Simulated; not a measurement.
# Ta2V, r2SCAN: a self-consistent calculation at fixed positions

Program: an electronic-structure code (development build), plane waves with its own PAW datasets. The system is an isolated atom, molecule or cluster in a periodic box.

## Input

Lengths are in Å, energies in eV and positions fractional. Keys for the starting density, mixing and convergence are left out.

```yaml
crystal:
  lattice:
    - [12.982954, 0.0, 0.0]
    - [0.0, 12.982954, 0.0]
    - [0.0, 0.0, 12.982954]
  atoms:
    - { symbol: Ta, position: [0.5, 0.5, 0.5] }
    - { symbol: Ta, position: [0.633647457, 0.633647457, 0.633647457] }
    - { symbol: V, position: [0.299528814, 0.433176271, 0.433176271] }
kpoints:
  mp_grid: { grid: [1, 1, 1], shift: [0.0, 0.0, 0.0] }
magnetization:
  spin_polarized: false
scf:
  occupations: { method: fermi_dirac }
  lower_state_search: "off"
hamiltonian:
  pseudopotentials: { kind: paw }
  xc: r2scan
basis:
  ecutwfc: 500
```

## Result

- Free energy: -22783.9526 eV per cell, -7594.6509 eV per atom (its zero depends on the PAW datasets)
- Energy extrapolated to zero smearing: -22783.6391 eV per cell
- Valence electrons: 39
- k-points at the start of the run: 1
- Spin: not polarised

Electrons near each atom are the smooth valence density's integral over a sphere (radii in Å: Ta 1.40, V 1.40). The spheres may overlap, only waves up to 11 Å⁻¹ are summed, and the values aren't ionic charges.

| Atom | Electrons |
|---|---|
| Ta 1 | 10.74 |
| Ta 2 | 10.73 |
| V 3 | 11.57 |

Long-wave Fourier components of the smooth valence density, as its integral over the cell times exp(-iG·r), in electrons:

| h k l | d, Å | Re | Im |
|---|---|---|---|
| 0 0 1 | 12.983 | -32.2 | 4.19 |
| 0 1 0 | 12.983 | -32.2 | 4.19 |
| 1 0 0 | 12.983 | -24.7 | -2.75 |
| 0 1 1 | 9.180 | 18.9 | -2.94 |
| 0 1 -1 | 9.180 | 35.9 | 0.00 |
| 1 0 1 | 9.180 | 9.54 | 0.29 |
| 1 0 -1 | 9.180 | 31.9 | 9.11 |
| 1 1 0 | 9.180 | 9.54 | 0.29 |
| 1 -1 0 | 9.180 | 31.9 | 9.11 |
| 1 1 1 | 7.496 | 3.58 | -3.46 |
| 1 1 -1 | 7.496 | -22.7 | -2.83 |
| 1 -1 1 | 7.496 | -22.7 | -2.83 |
| 1 -1 -1 | 7.496 | -29.8 | -13.4 |
| 0 0 2 | 6.492 | 17.6 | -2.40 |

This state isn't known to be the ground state.
